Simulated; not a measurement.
# ScSnRh2AsBO4, r2SCAN: a self-consistent calculation at fixed positions

Program: an electronic-structure code (development build), plane waves with its own PAW datasets. The cell is a stack of two films. It was generated, and needn't be a real material.

## Input

Lengths are in Å, energies in eV and positions fractional. Keys for the starting density, mixing and convergence are left out.

```yaml
crystal:
  lattice:
    - [4.334734, 0.006063, 0.034994]
    - [0.006063, 4.41122, -0.010642]
    - [0.058646, -0.017834, 7.493045]
  atoms:
    - { symbol: Sc, position: [0.45744, 0.346799, 0.332233], spin: 0.0 }
    - { symbol: Sn, position: [0.967963, 0.821329, 0.307589], spin: 0.0 }
    - { symbol: Rh, position: [0.992371, 0.302464, 0.090772], spin: 1.0 }
    - { symbol: Rh, position: [0.486825, 0.842152, 0.127813], spin: 1.0 }
    - { symbol: As, position: [0.42979, 0.398973, 0.75989], spin: 0.0 }
    - { symbol: B, position: [0.964831, 0.379264, 0.558892], spin: 0.0 }
    - { symbol: O, position: [0.570313, 0.653173, 0.89932], spin: 0.0 }
    - { symbol: O, position: [0.683656, 0.232683, 0.647853], spin: 0.0 }
    - { symbol: O, position: [0.288201, 0.135632, 0.875458], spin: 0.0 }
    - { symbol: O, position: [0.190553, 0.576672, 0.638633], spin: 0.0 }
kpoints:
  mp_grid: { grid: [4, 4, 3], shift: [0.5, 0.0, 0.0] }
magnetization:
  spin_polarized: true
scf:
  occupations: { method: fermi_dirac }
hamiltonian:
  pseudopotentials: { kind: paw }
  xc: r2scan
basis:
  ecutwfc: 500
```

## Result

- Free energy: -28299.7674 eV per cell, -2829.9767 eV per atom (its zero depends on the PAW datasets)
- Energy extrapolated to zero smearing: -28299.7054 eV per cell
- Valence electrons: 101
- k-points at the start of the run: 24
- Spin: collinear
- Total spin moment of the cell: about 1.2 μB

Electrons near each atom are the smooth valence density's integral over a sphere (radii in Å: Sc 1.40, Sn 1.40, Rh 1.40, As 1.40, B 1.15, O 0.95). The spheres may overlap, only waves up to 11 Å⁻¹ are summed, and the values aren't ionic charges. The spin moments are the program's own, from other spheres that don't overlap.

| Atom | Electrons | Spin moment, μB |
|---|---|---|
| Sc 1 | 9.60 | 0.01 |
| Sn 2 | 12.48 | -0.01 |
| Rh 3 | 16.15 | 0.56 |
| Rh 4 | 16.52 | 0.14 |
| As 5 | 18.47 | 0.00 |
| B 6 | 3.58 | 0.06 |
| O 7 | 5.90 | 0.02 |
| O 8 | 6.07 | 0.02 |
| O 9 | 5.94 | 0.03 |
| O 10 | 6.06 | 0.03 |

Long-wave Fourier components of the smooth valence density, as its integral over the cell times exp(-iG·r), in electrons:

| h k l | d, Å | Re | Im |
|---|---|---|---|
| 0 0 1 | 7.492 | 14.9 | -9.11 |
| 0 1 0 | 4.411 | -11.5 | -9.40 |
| 1 0 0 | 4.334 | -12.4 | -8.11 |
| 0 1 -1 | 3.809 | -8.28 | 14.5 |
| 0 1 1 | 3.793 | 18.3 | -14.5 |
| 1 0 1 | 3.778 | 1.69 | -15.6 |
| 0 0 2 | 3.746 | -17.2 | -10.5 |
| 1 0 -1 | 3.726 | -10.9 | 11.5 |
| 1 1 0 | 3.096 | 0.98 | 1.79 |
| 1 -1 0 | 3.087 | 6.83 | 7.01 |
| 1 1 1 | 2.869 | -20.3 | -20.4 |
| 1 -1 1 | 2.869 | 3.17 | 20.7 |
| 0 1 -2 | 2.862 | 7.06 | -0.30 |
| 1 0 2 | 2.857 | 13.3 | -1.22 |

This state isn't known to be the ground state.
